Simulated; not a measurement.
# Zr2Ce, BLYP: a self-consistent calculation at fixed positions

Program: an electronic-structure code (development build), plane waves with its own PAW datasets. The cell is a known structure type with other elements put in, then strained and with its atoms displaced. It was generated, and needn't be a real material.

## Input

Lengths are in Å, energies in eV and positions fractional. Keys for the starting density, mixing and convergence are left out.

```yaml
crystal:
  lattice:
    - [-0.024068, 3.407847, 0.03646]
    - [3.436249, -0.024068, -0.061094]
    - [1.81904, 1.624483, -6.219932]
  atoms:
    - { symbol: Zr, position: [0.308843, 0.243628, 0.362642] }
    - { symbol: Zr, position: [0.69127, 0.679644, 0.671699] }
    - { symbol: Ce, position: [0.96053, 0.962825, 0.0273] }
kpoints:
  mp_grid: { grid: [5, 6, 3], shift: [0.5, 0.0, 0.0] }
magnetization:
  spin_polarized: false
scf:
  occupations: { method: fermi_dirac }
  lower_state_search: "off"
hamiltonian:
  pseudopotentials: { kind: paw }
  xc: blyp
basis:
  ecutwfc: 420
```

## Result

- Free energy: -14987.1606 eV per cell, -4995.7202 eV per atom (its zero depends on the PAW datasets)
- Energy extrapolated to zero smearing: -14987.0501 eV per cell
- Valence electrons: 36
- k-points at the start of the run: 46
- Spin: not polarised

Electrons near each atom are the smooth valence density's integral over a sphere (radii in Å: Zr 1.40, Ce 1.40). The spheres may overlap, only waves up to 11 Å⁻¹ are summed, and the values aren't ionic charges.

| Atom | Electrons |
|---|---|
| Zr 1 | 10.21 |
| Zr 2 | 10.17 |
| Ce 3 | 9.61 |

Long-wave Fourier components of the smooth valence density, as its integral over the cell times exp(-iG·r), in electrons:

| h k l | d, Å | Re | Im |
|---|---|---|---|
| 0 0 1 | 6.204 | -1.97 | -0.40 |
| 0 1 1 | 3.341 | -3.83 | -0.90 |
| 1 0 0 | 3.303 | 0.44 | 1.31 |
| 0 1 0 | 3.280 | 2.64 | 0.60 |
| 1 0 1 | 3.268 | -2.10 | 1.21 |
| 0 0 2 | 3.102 | 0.24 | -0.69 |
| 0 1 2 | 2.690 | 13.9 | -0.14 |
| 1 0 -1 | 2.657 | 13.1 | 2.53 |
| 1 0 2 | 2.603 | 13.0 | -2.43 |
| 0 1 -1 | 2.597 | 11.6 | 4.42 |
| 1 -1 0 | 2.435 | 11.5 | -2.07 |
| 1 1 1 | 2.403 | 10.7 | 1.93 |
| 1 -1 -1 | 2.299 | -0.93 | 0.92 |
| 1 1 2 | 2.248 | 0.74 | 0.28 |

This state isn't known to be the ground state.
